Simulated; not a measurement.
# F4, PBE: a self-consistent calculation at fixed positions

Program: an electronic-structure code (development build), plane waves with its own PAW datasets. The cell matches entry 1527921 of the Crystallography Open Database, at 1.049 times its volume per atom.

## Input

Lengths are in Å, energies in eV and positions fractional. Keys for the starting density, mixing and convergence are left out.

```yaml
crystal:
  lattice:
    - [2.794413, 1.666486, 0.0]
    - [2.794413, -1.666486, 0.0]
    - [0.0, 0.0, -7.397573]
  atoms:
    - { symbol: F, position: [0.602, 0.968, 0.9003] }
    - { symbol: F, position: [0.032, 0.398, 0.5997] }
    - { symbol: F, position: [0.398, 0.032, 0.0997] }
    - { symbol: F, position: [0.968, 0.602, 0.4003] }
kpoints:
  mp_grid: { grid: [6, 6, 3], shift: [0.5, 0.5, 0.5] }
magnetization:
  spin_polarized: false
scf:
  occupations: { method: fermi_dirac }
  lower_state_search: "off"
hamiltonian:
  pseudopotentials: { kind: paw }
  xc: pbe
basis:
  ecutwfc: 420
```

## Result

- Free energy: -3221.7079 eV per cell, -805.4270 eV per atom (its zero depends on the PAW datasets)
- Energy extrapolated to zero smearing: -3221.7072 eV per cell
- Valence electrons: 28
- k-points at the start of the run: 33
- Spin: not polarised

Electrons near each atom are the smooth valence density's integral over a sphere (radii in Å: F 0.96). The spheres may overlap, only waves up to 11 Å⁻¹ are summed, and the values aren't ionic charges.

| Atom | Electrons |
|---|---|
| F 1 | 6.39 |
| F 2 | 6.39 |
| F 3 | 6.39 |
| F 4 | 6.39 |

Long-wave Fourier components of the smooth valence density, as its integral over the cell times exp(-iG·r), in electrons:

| h k l | d, Å | Re | Im |
|---|---|---|---|
| 0 0 2 | 3.699 | 7.26 | 0.00 |
| 1 0 0 | 2.863 | 1.75 | 0.00 |
| 0 1 0 | 2.863 | 1.75 | 0.00 |
| 1 1 0 | 2.794 | -18.0 | 0.00 |
| 1 0 1 | 2.670 | -16.2 | 0.00 |
| 1 0 -1 | 2.670 | -11.7 | 0.00 |
| 0 1 1 | 2.670 | 16.2 | 0.00 |
| 0 1 -1 | 2.670 | 11.7 | 0.00 |
| 0 1 2 | 2.264 | -5.96 | 0.00 |
| 0 1 -2 | 2.264 | 7.13 | 0.00 |
| 1 0 2 | 2.264 | -5.96 | 0.00 |
| 1 0 -2 | 2.264 | 7.13 | 0.00 |
| 1 1 2 | 2.230 | -11.6 | 0.00 |
| 1 1 -2 | 2.230 | 2.18 | 0.00 |

This state isn't known to be the ground state.
